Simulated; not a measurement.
# Sn8Pb2, a composed functional: a self-consistent calculation at fixed positions

Program: an electronic-structure code (development build), plane waves with its own PAW datasets. The cell is a known structure type with other elements put in, at an estimated volume. It was generated, and needn't be a real material.

## Input

Lengths are in Å, energies in eV and positions fractional. Keys for the starting density, mixing and convergence are left out.

```yaml
crystal:
  lattice:
    - [-6.709133, 0.0, 0.0]
    - [0.0, -6.739548, 0.0]
    - [0.0, 3.369774, 5.968161]
  atoms:
    - { symbol: Sn, position: [0.827, 0.798, 0.25] }
    - { symbol: Sn, position: [0.173, 0.452, 0.25] }
    - { symbol: Sn, position: [0.673, 0.298, 0.25] }
    - { symbol: Sn, position: [0.327, 0.952, 0.25] }
    - { symbol: Pb, position: [0.0, 0.0, 0.0] }
    - { symbol: Pb, position: [0.5, 0.5, 0.0] }
    - { symbol: Sn, position: [0.673, 0.702, 0.75] }
    - { symbol: Sn, position: [0.327, 0.048, 0.75] }
    - { symbol: Sn, position: [0.827, 0.202, 0.75] }
    - { symbol: Sn, position: [0.173, 0.548, 0.75] }
kpoints:
  mp_grid: { grid: [2, 2, 2], shift: [0, 0, 0] }
magnetization:
  spin_polarized: false
scf:
  occupations: { method: cold, width: 0.0771 }
hamiltonian:
  pseudopotentials: { kind: paw }
  xc:
    exchange: hjs_pbesol
    correlation: pbesol
    exx: { coeff: 0.267, omega: 0.223 }
basis:
  ecutwfc: 420
```

## Result

The hybrid ran on the mesh above. Its free energy and density were then corrected to a 3×3×3 mesh, by adding the change that a PBEsol run showed between the two meshes.

- Free energy: -71401.8391 eV per cell, -7140.1839 eV per atom (its zero depends on the PAW datasets)
- Valence electrons: 140
- k-points at the start of the run: 6
- Spin: not polarised

Electrons near each atom are the smooth valence density's integral over a sphere (radii in Å: Sn 1.40, Pb 1.40). The spheres may overlap, only waves up to 11 Å⁻¹ are summed, and the values aren't ionic charges.

| Atom | Electrons |
|---|---|
| Sn 1 | 12.18 |
| Sn 2 | 12.18 |
| Sn 3 | 12.18 |
| Sn 4 | 12.18 |
| Pb 5 | 12.35 |
| Pb 6 | 12.35 |
| Sn 7 | 12.18 |
| Sn 8 | 12.18 |
| Sn 9 | 12.18 |
| Sn 10 | 12.18 |

Long-wave Fourier components of the smooth valence density, as its integral over the cell times exp(-iG·r), in electrons:

| h k l | d, Å | Re | Im |
|---|---|---|---|
| 0 0 1 | 5.968 | 23.3 | 0.00 |
| 1 1 0 | 4.417 | 7.42 | 0.00 |
| 1 1 -1 | 4.417 | 7.42 | 0.00 |
| 1 -1 0 | 4.417 | 7.42 | 0.00 |
| 1 -1 1 | 4.417 | 7.42 | 0.00 |
| 0 2 -1 | 3.370 | -23.6 | 0.00 |
| 2 0 0 | 3.355 | -23.6 | 0.00 |
| 1 1 1 | 3.051 | 25.3 | 0.00 |
| 1 1 -2 | 3.051 | 25.3 | 0.00 |
| 1 -1 2 | 3.051 | 25.3 | 0.00 |
| 1 -1 -1 | 3.051 | 25.3 | 0.00 |
| 0 0 2 | 2.984 | -49.5 | 0.00 |
| 0 2 0 | 2.934 | 14.6 | 0.00 |
| 0 2 -2 | 2.934 | 14.6 | 0.00 |

This state isn't known to be the ground state.
